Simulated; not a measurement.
# Rb2As6N2, PBEsol: a self-consistent calculation at fixed positions

Program: an electronic-structure code (development build), plane waves with its own PAW datasets. The cell is a known structure type with other elements put in, at an estimated volume. It was generated, and needn't be a real material.

## Input

Lengths are in Å, energies in eV and positions fractional. Keys for the starting density, mixing and convergence are left out.

```yaml
crystal:
  lattice:
    - [6.6702, 0.0, 0.0]
    - [0.0, 6.098166, 0.0]
    - [0.0, 0.0, 5.647366]
  atoms:
    - { symbol: Rb, position: [0.0, 0.5, 0.6] }
    - { symbol: Rb, position: [0.5, 0.0, 0.4] }
    - { symbol: As, position: [0.0, 0.0, 0.26] }
    - { symbol: As, position: [0.5, 0.5, 0.74] }
    - { symbol: As, position: [0.19, 0.0, 0.87] }
    - { symbol: As, position: [0.81, 0.0, 0.87] }
    - { symbol: As, position: [0.69, 0.5, 0.13] }
    - { symbol: As, position: [0.31, 0.5, 0.13] }
    - { symbol: "N", position: [0.0, 0.0, 0.0] }
    - { symbol: "N", position: [0.5, 0.5, 0.0] }
kpoints:
  mp_grid: { grid: [3, 3, 3], shift: [0.5, 0.0, 0.0] }
magnetization:
  spin_polarized: false
scf:
  occupations: { method: cold, width: 0.0317 }
  lower_state_search: "off"
hamiltonian:
  pseudopotentials: { kind: paw }
  xc: pbesol
basis:
  ecutwfc: 420
```

## Result

- Free energy: -36046.1280 eV per cell, -3604.6128 eV per atom (its zero depends on the PAW datasets)
- Energy extrapolated to zero smearing: -36046.1279 eV per cell
- Valence electrons: 118
- k-points at the start of the run: 8
- Spin: not polarised

Electrons near each atom are the smooth valence density's integral over a sphere (radii in Å: Rb 1.40, As 1.40, N 1.02). The spheres may overlap, only waves up to 11 Å⁻¹ are summed, and the values aren't ionic charges.

| Atom | Electrons |
|---|---|
| Rb 1 | 7.50 |
| Rb 2 | 7.50 |
| As 3 | 15.46 |
| As 4 | 15.46 |
| As 5 | 15.45 |
| As 6 | 15.45 |
| As 7 | 15.45 |
| As 8 | 15.45 |
| N 9 | 7.08 |
| N 10 | 7.08 |

Long-wave Fourier components of the smooth valence density, as its integral over the cell times exp(-iG·r), in electrons:

| h k l | d, Å | Re | Im |
|---|---|---|---|
| 0 0 1 | 5.647 | 31.8 | 0.00 |
| 1 1 0 | 4.501 | 38.7 | 0.00 |
| 1 -1 0 | 4.501 | 38.7 | 0.00 |
| 1 0 1 | 4.310 | 0.00 | -4.27 |
| 1 0 -1 | 4.310 | 0.00 | 4.27 |
| 0 1 1 | 4.144 | 0.00 | 4.11 |
| 0 1 -1 | 4.144 | 0.00 | -4.11 |
| 1 1 1 | 3.520 | 25.0 | 0.00 |
| 1 1 -1 | 3.520 | 25.0 | 0.00 |
| 1 -1 1 | 3.520 | 25.0 | 0.00 |
| 1 -1 -1 | 3.520 | 25.0 | 0.00 |
| 2 0 0 | 3.335 | 6.47 | 0.00 |
| 0 2 0 | 3.049 | 76.1 | 0.00 |
| 2 0 1 | 2.872 | -20.7 | 0.00 |

This state isn't known to be the ground state.
